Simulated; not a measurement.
# BaTiS3, PBE0: a self-consistent calculation at fixed positions

Program: an electronic-structure code (development build), plane waves with its own PAW datasets. The cell is a known structure type with other elements put in, at an estimated volume. It was generated, and needn't be a real material.

## Input

Lengths are in Å, energies in eV and positions fractional. Keys for the starting density, mixing and convergence are left out.

```yaml
crystal:
  lattice:
    - [4.54641039, 0.0, 0.0]
    - [0.0, 4.54641039, 0.0]
    - [0.0, 0.0, 4.57301549]
  atoms:
    - { symbol: Ba, position: [0.0, 0.0, 0.0] }
    - { symbol: Ti, position: [0.5, 0.5, 0.5021], spin: 1.0 }
    - { symbol: S, position: [0.5, 0.5, 0.9847] }
    - { symbol: S, position: [0.5, 0.0, 0.513] }
    - { symbol: S, position: [0.0, 0.5, 0.513] }
kpoints:
  mp_grid: { grid: [4, 4, 4], shift: [0, 0, 0] }
magnetization:
  spin_polarized: true
scf:
  occupations: { method: fermi_dirac }
hamiltonian:
  pseudopotentials: { kind: paw }
  xc: pbe0
basis:
  ecutwfc: 420
```

## Result

- Free energy: -11168.6528 eV per cell, -2233.7306 eV per atom (its zero depends on the PAW datasets)
- Energy extrapolated to zero smearing: -11168.6486 eV per cell
- Valence electrons: 40
- k-points at the start of the run: 18
- Spin: collinear, with every site's spin moment under 0.01 μB

Electrons near each atom are the smooth valence density's integral over a sphere (radii in Å: Ba 1.40, Ti 1.40, S 1.32). The spheres may overlap, only waves up to 11 Å⁻¹ are summed, and the values aren't ionic charges.

| Atom | Electrons |
|---|---|
| Ba 1 | 7.38 |
| Ti 2 | 11.58 |
| S 3 | 5.62 |
| S 4 | 5.62 |
| S 5 | 5.62 |

Long-wave Fourier components of the smooth valence density, as its integral over the cell times exp(-iG·r), in electrons:

| h k l | d, Å | Re | Im |
|---|---|---|---|
| 0 0 1 | 4.573 | -7.58 | 1.25 |
| 0 1 0 | 4.546 | -7.58 | 0.00 |
| 1 0 0 | 4.546 | -7.58 | 0.00 |
| 0 1 1 | 3.224 | 8.41 | -0.41 |
| 0 1 -1 | 3.224 | 8.41 | 0.41 |
| 1 0 1 | 3.224 | 8.41 | -0.41 |
| 1 0 -1 | 3.224 | 8.41 | 0.41 |
| 1 1 0 | 3.215 | 8.37 | 0.00 |
| 1 -1 0 | 3.215 | 8.37 | 0.00 |
| 1 1 1 | 2.630 | 2.37 | -0.02 |
| 1 1 -1 | 2.630 | 2.37 | 0.02 |
| 1 -1 1 | 2.630 | 2.37 | -0.02 |
| 1 -1 -1 | 2.630 | 2.37 | 0.02 |
| 0 0 2 | 2.287 | 11.4 | -0.34 |

This state isn't known to be the ground state. A hybrid can settle in a wrong state on a partly filled d or f shell, so these values are doubtful.
